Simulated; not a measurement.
# YH3Pd, r2SCAN0: a self-consistent calculation at fixed positions

Program: an electronic-structure code (development build), plane waves with its own PAW datasets. The cell is a known structure type with other elements put in, then strained and with its atoms displaced. It was generated, and needn't be a real material.

## Input

Lengths are in Å, energies in eV and positions fractional. Keys for the starting density, mixing and convergence are left out.

```yaml
crystal:
  lattice:
    - [-0.073616, 3.872123, 0.056492]
    - [4.026202, -0.073616, -0.040843]
    - [2.028214, 1.827439, -4.949377]
  atoms:
    - { symbol: "Y", position: [0.652982, 0.654058, 0.768656] }
    - { symbol: H, position: [0.716482, 0.278453, 0.50327] }
    - { symbol: H, position: [0.227696, 0.751914, 0.546914] }
    - { symbol: Pd, position: [0.979248, 0.015308, 0.970576] }
    - { symbol: H, position: [0.430108, 0.471451, 0.26546] }
kpoints:
  mp_grid: { grid: [3, 3, 2], shift: [0, 0, 0] }
magnetization:
  spin_polarized: false
scf:
  occupations: { method: fermi_dirac }
hamiltonian:
  pseudopotentials: { kind: paw }
  xc: r2scan0
basis:
  ecutwfc: 500
```

## Result

The hybrid ran on the mesh above. Its free energy and density were then corrected to a 5×5×4 mesh, by adding the change that an r2SCAN run showed between the two meshes.

- Free energy: -10889.6951 eV per cell, -2177.9390 eV per atom (its zero depends on the PAW datasets)
- Valence electrons: 32
- k-points at the start of the run: 10
- Spin: not polarised

Electrons near each atom are the smooth valence density's integral over a sphere (radii in Å: Y 1.40, H 0.66, Pd 1.40). The spheres may overlap, only waves up to 11 Å⁻¹ are summed, and the values aren't ionic charges.

| Atom | Electrons |
|---|---|
| Y 1 | 8.73 |
| H 2 | 0.58 |
| H 3 | 0.64 |
| Pd 4 | 17.17 |
| H 5 | 0.51 |

Long-wave Fourier components of the smooth valence density, as its integral over the cell times exp(-iG·r), in electrons:

| h k l | d, Å | Re | Im |
|---|---|---|---|
| 0 0 1 | 4.955 | 13.9 | 10.0 |
| 0 1 1 | 3.754 | 7.66 | -0.82 |
| 0 1 0 | 3.703 | 8.86 | 3.84 |
| 1 0 0 | 3.639 | 8.85 | 6.49 |
| 1 0 1 | 3.570 | 7.05 | 2.13 |
| 1 -1 0 | 2.842 | 14.9 | 2.37 |
| 1 1 1 | 2.739 | 13.6 | -0.16 |
| 0 1 2 | 2.578 | 12.3 | -1.23 |
| 1 0 -1 | 2.548 | 13.6 | 1.81 |
| 0 1 -1 | 2.529 | 13.3 | -0.54 |
| 1 -1 -1 | 2.503 | 11.5 | -2.57 |
| 1 0 2 | 2.478 | 10.3 | 1.22 |
| 0 0 2 | 2.477 | 5.63 | 4.09 |
| 1 -1 1 | 2.429 | 10.7 | 7.40 |

This state isn't known to be the ground state.
